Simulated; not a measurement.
# Ga4Y2, r2SCAN: a self-consistent calculation at fixed positions

Program: an electronic-structure code (development build), plane waves with its own PAW datasets. The cell is strained, with displaced atoms. It was generated, and needn't be a real material.

## Input

Lengths are in Å, energies in eV and positions fractional. Keys for the starting density, mixing and convergence are left out.

```yaml
crystal:
  lattice:
    - [4.160098, -0.001107, -0.000779]
    - [-2.081767, 3.597512, 4.049699]
    - [2.080249, -3.58889, 4.041261]
  atoms:
    - { symbol: Ga, position: [0.318089, 0.070183, 0.432635] }
    - { symbol: Ga, position: [0.354456, 0.563785, 0.897598] }
    - { symbol: Ga, position: [0.655668, 0.378531, 0.073732] }
    - { symbol: Ga, position: [0.681246, 0.929951, 0.590411] }
    - { symbol: "Y", position: [0.005511, 0.986612, 0.004546] }
    - { symbol: "Y", position: [0.001993, 0.483553, 0.476406] }
kpoints:
  mp_grid: { grid: [5, 4, 4], shift: [0.0, 0.5, 0.0] }
magnetization:
  spin_polarized: false
scf:
  occupations: { method: fermi_dirac, width: 0.0131 }
  lower_state_search: "off"
hamiltonian:
  pseudopotentials: { kind: paw }
  xc: r2scan
basis:
  ecutwfc: 500
```

## Result

- Free energy: -22884.9581 eV per cell, -3814.1597 eV per atom (its zero depends on the PAW datasets)
- Energy extrapolated to zero smearing: -22884.9576 eV per cell
- Valence electrons: 74
- k-points at the start of the run: 40
- Spin: not polarised

Electrons near each atom are the smooth valence density's integral over a sphere (radii in Å: Ga 1.40, Y 1.40). The spheres may overlap, only waves up to 11 Å⁻¹ are summed, and the values aren't ionic charges.

| Atom | Electrons |
|---|---|
| Ga 1 | 12.43 |
| Ga 2 | 12.30 |
| Ga 3 | 12.35 |
| Ga 4 | 12.41 |
| Y 5 | 8.94 |
| Y 6 | 8.91 |

Long-wave Fourier components of the smooth valence density, as the integral over the cell of the density times exp(-iG·r), in electrons:

| h k l | d, Å | Re | Im |
|---|---|---|---|
| 0 1 0 | 5.378 | 1.91 | -3.63 |
| 0 0 1 | 5.367 | -0.59 | 1.72 |
| 0 1 1 | 4.045 | -27.3 | -1.95 |
| 1 -1 0 | 3.700 | 1.07 | -0.20 |
| 1 0 1 | 3.699 | -2.73 | -1.28 |
| 1 -1 1 | 3.601 | -6.97 | 1.17 |
| 1 0 0 | 3.599 | -7.56 | 0.05 |
| 0 1 -1 | 3.593 | -7.79 | -1.21 |
| 1 -2 0 | 2.692 | 24.4 | -5.25 |
| 1 1 1 | 2.690 | 25.3 | 3.19 |
| 0 2 0 | 2.689 | 26.1 | 4.08 |
| 1 -1 -1 | 2.688 | 26.0 | -3.86 |
| 1 0 2 | 2.688 | 25.7 | 0.73 |
| 0 0 2 | 2.683 | 25.6 | 1.07 |

This state isn't known to be the ground state.
